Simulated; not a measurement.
# PtSe6Ca, r2SCAN with spin-orbit coupling: a self-consistent calculation at fixed positions

Program: an electronic-structure code (development build), plane waves with its own PAW datasets. The cell is a known structure type with other elements put in, at an estimated volume. It was generated, and needn't be a real material.

## Input

Lengths are in Å, energies in eV and positions fractional. Keys for the starting density, mixing and convergence are left out.

```yaml
crystal:
  lattice:
    - [6.471986, 0.0, 0.0]
    - [-3.235993, 5.604913, 0.0]
    - [-3.235993, 1.868304, 6.084988]
  atoms:
    - { symbol: Pt, position: [0.0, 0.0, 0.0] }
    - { symbol: Se, position: [0.245, 0.095, 0.79] }
    - { symbol: Se, position: [0.905, 0.36, 0.79] }
    - { symbol: Se, position: [0.64, 0.755, 0.79] }
    - { symbol: Se, position: [0.755, 0.905, 0.21] }
    - { symbol: Se, position: [0.095, 0.64, 0.21] }
    - { symbol: Se, position: [0.36, 0.245, 0.21] }
    - { symbol: Ca, position: [0.5, 0.5, 0.5] }
kpoints:
  mp_grid: { grid: [4, 4, 3], shift: [0.5, 0.5, 0.0] }
magnetization:
  noncollinear: true
  spin_orbit: true
scf:
  occupations: { method: gaussian, width: 0.0839 }
hamiltonian:
  pseudopotentials: { kind: paw_fr }
  xc: r2scan
basis:
  ecutwfc: 500
```

## Result

- Free energy: -47180.9423 eV per cell, -5897.6178 eV per atom (its zero depends on the PAW datasets)
- Energy extrapolated to zero smearing: -47180.9239 eV per cell
- Valence electrons: 124
- k-points at the start of the run: 24
- Spin: spinor wavefunctions, with every site's spin moment under 0.01 μB

Electrons near each atom are the smooth valence density's integral over a sphere (radii in Å: Pt 1.40, Se 1.40, Ca 1.40). The spheres may overlap, only waves up to 11 Å⁻¹ are summed, and the values aren't ionic charges.

| Atom | Electrons |
|---|---|
| Pt 1 | 17.63 |
| Se 2 | 14.96 |
| Se 3 | 14.96 |
| Se 4 | 14.96 |
| Se 5 | 14.96 |
| Se 6 | 14.96 |
| Se 7 | 14.96 |
| Ca 8 | 8.56 |

Long-wave Fourier components of the smooth valence density, as its integral over the cell times exp(-iG·r), in electrons:

| h k l | d, Å | Re | Im |
|---|---|---|---|
| 0 0 1 | 6.085 | 28.8 | 0.00 |
| 1 0 0 | 5.358 | 13.3 | 0.00 |
| 1 -1 -1 | 5.358 | 13.3 | 0.00 |
| 0 1 0 | 5.358 | 13.3 | 0.00 |
| 1 0 -1 | 4.776 | 32.0 | 0.00 |
| 1 -1 0 | 4.776 | 32.0 | 0.00 |
| 0 1 1 | 4.776 | 31.9 | 0.00 |
| 1 0 1 | 3.539 | 12.2 | 0.00 |
| 1 -1 -2 | 3.539 | 12.2 | 0.00 |
| 0 1 -1 | 3.539 | 12.2 | 0.00 |
| 2 -1 -1 | 3.236 | -14.7 | 0.00 |
| 1 1 0 | 3.236 | -14.7 | 0.00 |
| 1 -2 -1 | 3.236 | -14.7 | 0.00 |
| 0 1 2 | 3.059 | 4.54 | 0.00 |

A later search on this cell and these settings reached a lower state, so the state above isn't the ground state.
